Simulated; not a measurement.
# Fe2Ti2O6, PBE +U: a self-consistent calculation at fixed positions

Program: an electronic-structure code (development build), plane waves with its own PAW datasets. The cell matches entry 9000908 of the Crystallography Open Database, at 1.006 times its volume per atom.

## Input

Lengths are in Å, energies in eV and positions fractional. Keys for the starting density, mixing and convergence are left out.

```yaml
crystal:
  lattice:
    - [2.5639065, 1.48027504, 4.72773299]
    - [-2.5639065, 1.48027504, 4.72773299]
    - [0.0, -2.96054007, 4.72773299]
  atoms:
    - { symbol: Fe, position: [0.3565, 0.3565, 0.3565], spin: 4.0 }
    - { symbol: Fe, position: [0.6435, 0.6435, 0.6435], spin: -4.0 }
    - { symbol: Ti, position: [0.14696, 0.14696, 0.14696], spin: 1.0 }
    - { symbol: Ti, position: [0.85304, 0.85304, 0.85304], spin: -1.0 }
    - { symbol: O, position: [0.56343, 0.95053, 0.22041], spin: 0.0 }
    - { symbol: O, position: [0.22041, 0.56343, 0.95053], spin: 0.0 }
    - { symbol: O, position: [0.95053, 0.22041, 0.56343], spin: 0.0 }
    - { symbol: O, position: [0.43657, 0.04947, 0.77959], spin: 0.0 }
    - { symbol: O, position: [0.77959, 0.43657, 0.04947], spin: 0.0 }
    - { symbol: O, position: [0.04947, 0.77959, 0.43657], spin: 0.0 }
kpoints:
  mp_grid: { grid: [4, 4, 4], shift: [0.0, 0.0, 0.0] }
magnetization:
  spin_polarized: true
scf:
  occupations: { method: fermi_dirac }
hamiltonian:
  pseudopotentials: { kind: paw }
  xc: pbe
  hubbard:
    projectors: all-electron-ortho-atomic
    sites:
      - { species: Fe, l: d, u_eff: 4.42 }
      - { species: Ti, l: d, u_eff: 4.84 }
basis:
  ecutwfc: 420
```

## Result

- Free energy: -17361.6851 eV per cell, -1736.1685 eV per atom (its zero depends on the PAW datasets)
- Energy extrapolated to zero smearing: -17361.6851 eV per cell
- Valence electrons: 92
- k-points at the start of the run: 36 (the crystal's symmetry wasn't imposed)
- Spin: collinear
- Total spin moment of the cell: about 0.0 μB

Electrons near each atom are the smooth valence density's integral over a sphere (radii in Å: Fe 1.40, Ti 1.40, O 0.95). The spheres may overlap, only waves up to 11 Å⁻¹ are summed, and the values aren't ionic charges. The spin moments are the program's own, from other spheres that don't overlap.

| Atom | Electrons | Spin moment, μB |
|---|---|---|
| Fe 1 | 15.31 | 3.42 |
| Fe 2 | 15.31 | -3.42 |
| Ti 3 | 11.85 | -0.01 |
| Ti 4 | 11.85 | 0.01 |
| O 5 | 5.77 | 0.00 |
| O 6 | 5.77 | 0.00 |
| O 7 | 5.77 | 0.00 |
| O 8 | 5.77 | 0.00 |
| O 9 | 5.77 | 0.00 |
| O 10 | 5.77 | 0.00 |

Long-wave Fourier components of the smooth valence density, as its integral over the cell times exp(-iG·r), in electrons:

| h k l | d, Å | Re | Im |
|---|---|---|---|
| 1 1 1 | 4.728 | 4.10 | 0.00 |
| 0 1 0 | 4.238 | -3.36 | 0.00 |
| 1 0 0 | 4.238 | -3.33 | 0.00 |
| 0 0 1 | 4.238 | -3.34 | 0.00 |
| 1 1 0 | 3.764 | -13.4 | 0.00 |
| 0 1 1 | 3.764 | -13.4 | 0.00 |
| 1 0 1 | 3.764 | -13.4 | 0.00 |
| 1 2 1 | 2.771 | -28.5 | 0.00 |
| 2 1 1 | 2.771 | -28.4 | 0.00 |
| 1 1 2 | 2.771 | -28.3 | 0.00 |
| 1 -1 0 | 2.564 | 21.3 | 0.00 |
| 0 1 -1 | 2.564 | 21.4 | 0.00 |
| 1 0 -1 | 2.564 | 21.3 | 0.00 |
| 2 2 1 | 2.391 | 1.74 | 0.00 |

This state isn't known to be the ground state.
